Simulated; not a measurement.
# TlO4H5, PBE: a self-consistent calculation at fixed positions

Program: an electronic-structure code (development build), plane waves with its own PAW datasets. The system is an isolated atom, molecule or cluster in a periodic box.

## Input

Lengths are in Å, energies in eV and positions fractional. Keys for the starting density, mixing and convergence are left out.

```yaml
crystal:
  lattice:
    - [12.037018, 0.0, 0.0]
    - [0.0, 12.037018, 0.0]
    - [0.0, 0.0, 12.037018]
  atoms:
    - { symbol: Tl, position: [0.5, 0.5, 0.5], spin: 0.2 }
    - { symbol: O, position: [0.664238693, 0.5, 0.5], spin: 0.2 }
    - { symbol: H, position: [0.698300285, 0.5, 0.573107807], spin: 0.0 }
    - { symbol: O, position: [0.417880653, 0.642234881, 0.5], spin: 0.2 }
    - { symbol: H, position: [0.400849857, 0.671733085, 0.573107807], spin: 0.0 }
    - { symbol: O, position: [0.417880653, 0.357765119, 0.5], spin: 0.2 }
    - { symbol: H, position: [0.400849857, 0.328266915, 0.573107807], spin: 0.0 }
    - { symbol: O, position: [0.5, 0.5, 0.664238693], spin: 0.2 }
    - { symbol: H, position: [0.5, 0.573107807, 0.698300285], spin: 0.0 }
    - { symbol: H, position: [0.5, 0.5, 0.365767199], spin: 0.0 }
kpoints:
  mp_grid: { grid: [1, 1, 1], shift: [0.0, 0.0, 0.0] }
magnetization:
  spin_polarized: true
scf:
  occupations: { method: fermi_dirac, width: 0.0231 }
hamiltonian:
  pseudopotentials: { kind: paw }
  xc: pbe
basis:
  ecutwfc: 420
total_charge: 1
```

## Result

- Free energy: -13776.9507 eV per cell, -1377.6951 eV per atom (its zero depends on the PAW datasets)
- Energy extrapolated to zero smearing: -13776.9493 eV per cell
- Valence electrons: 41
- k-points at the start of the run: 1
- Spin: collinear
- Total spin moment of the cell: about 1.0 μB

Electrons near each atom are the smooth valence density's integral over a sphere (radii in Å: Tl 1.40, O 0.95, H 0.66). The spheres may overlap, only waves up to 11 Å⁻¹ are summed, and the values aren't ionic charges. The spin moments are the program's own, from other spheres that don't overlap.

| Atom | Electrons | Spin moment, μB |
|---|---|---|
| Tl 1 | 12.07 | 0.04 |
| O 2 | 5.71 | 0.12 |
| H 3 | 1.02 | 0.00 |
| O 4 | 5.72 | 0.07 |
| H 5 | 1.03 | 0.00 |
| O 6 | 5.71 | 0.12 |
| H 7 | 1.02 | 0.00 |
| O 8 | 5.75 | 0.02 |
| H 9 | 1.03 | 0.00 |
| H 10 | 0.61 | -0.01 |

Long-wave Fourier components of the smooth valence density, as its integral over the cell times exp(-iG·r), in electrons:

| h k l | d, Å | Re | Im |
|---|---|---|---|
| 0 0 1 | 12.037 | -35.9 | 6.20 |
| 0 1 0 | 12.037 | -34.5 | 0.31 |
| 1 0 0 | 12.037 | -34.6 | -0.92 |
| 0 1 1 | 8.511 | 29.5 | -5.88 |
| 0 1 -1 | 8.511 | 30.1 | 5.61 |
| 1 0 1 | 8.511 | 29.9 | -4.90 |
| 1 0 -1 | 8.511 | 29.8 | 6.67 |
| 1 1 0 | 8.511 | 29.1 | -1.99 |
| 1 -1 0 | 8.511 | 29.0 | -1.38 |
| 1 1 1 | 6.950 | -24.3 | 7.13 |
| 1 1 -1 | 6.950 | -25.0 | -3.64 |
| 1 -1 1 | 6.950 | -24.8 | 6.88 |
| 1 -1 -1 | 6.950 | -24.4 | -3.89 |
| 0 0 2 | 6.019 | 25.5 | -6.14 |

This state isn't known to be the ground state.
